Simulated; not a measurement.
# Ba3As4Li3, a composed functional: a self-consistent calculation at fixed positions

Program: an electronic-structure code (development build), plane waves with its own PAW datasets. The cell is a crystal's, with a point defect. It was generated, and needn't be a real material.

## Input

Lengths are in Å, energies in eV and positions fractional. Keys for the starting density, mixing and convergence are left out.

```yaml
crystal:
  lattice:
    - [-0.112731, 7.064864, -0.025333]
    - [4.783379, -0.073913, -0.075347]
    - [2.460622, 3.523096, -7.604193]
  atoms:
    - { symbol: Ba, position: [0.039989, 0.041363, 0.993665] }
    - { symbol: Ba, position: [0.659401, 0.210312, 0.731628] }
    - { symbol: Ba, position: [0.347171, 0.861435, 0.262022] }
    - { symbol: As, position: [0.685205, 0.500125, 0.010901] }
    - { symbol: As, position: [0.330518, 0.456434, 0.970541] }
    - { symbol: As, position: [0.191935, 0.229191, 0.554178] }
    - { symbol: As, position: [0.768411, 0.831309, 0.425048] }
    - { symbol: Li, position: [0.597363, 0.31183, 0.361296] }
    - { symbol: Li, position: [0.341883, 0.624511, 0.634451] }
    - { symbol: Li, position: [0.005947, 0.689648, 0.651405] }
kpoints:
  mp_grid: { grid: [3, 4, 3], shift: [0.0, 0.0, 0.0] }
magnetization:
  spin_polarized: false
scf:
  occupations: { method: fermi_dirac }
  lower_state_search: "off"
hamiltonian:
  pseudopotentials: { kind: paw }
  xc: { exchange: rpw86, correlation: lyp }
basis:
  ecutwfc: 420
```

## Result

- Free energy: -38181.0239 eV per cell, -3818.1024 eV per atom (its zero depends on the PAW datasets)
- Energy extrapolated to zero smearing: -38180.9439 eV per cell
- Valence electrons: 99
- k-points at the start of the run: 19
- Spin: not polarised

Electrons near each atom are the smooth valence density's integral over a sphere (radii in Å: Ba 1.40, As 1.40, Li 1.40). The spheres may overlap, only waves up to 11 Å⁻¹ are summed, and the values aren't ionic charges.

| Atom | Electrons |
|---|---|
| Ba 1 | 7.45 |
| Ba 2 | 7.45 |
| Ba 3 | 7.41 |
| As 4 | 14.07 |
| As 5 | 14.20 |
| As 6 | 14.14 |
| As 7 | 14.02 |
| Li 8 | 2.72 |
| Li 9 | 2.77 |
| Li 10 | 2.73 |

Long-wave Fourier components of the smooth valence density, as its integral over the cell times exp(-iG·r), in electrons:

| h k l | d, Å | Re | Im |
|---|---|---|---|
| 0 0 1 | 7.551 | 3.45 | 2.33 |
| 1 0 1 | 6.417 | -5.11 | 2.33 |
| 1 0 0 | 6.378 | -7.57 | -1.03 |
| 0 1 1 | 4.600 | -8.30 | -10.5 |
| 0 1 0 | 4.515 | -9.05 | -6.10 |
| 1 0 2 | 4.115 | -8.05 | -7.01 |
| 1 0 -1 | 4.084 | -14.8 | -3.10 |
| 1 -1 0 | 4.018 | 29.2 | 0.96 |
| 1 1 1 | 3.901 | 20.0 | -2.06 |
| 0 0 2 | 3.775 | 32.0 | 2.70 |
| 1 -1 -1 | 3.581 | 0.55 | -7.47 |
| 2 0 1 | 3.531 | 13.9 | 5.95 |
| 0 1 2 | 3.524 | -25.9 | -3.45 |
| 1 -1 1 | 3.514 | -2.60 | -7.57 |

This state isn't known to be the ground state.
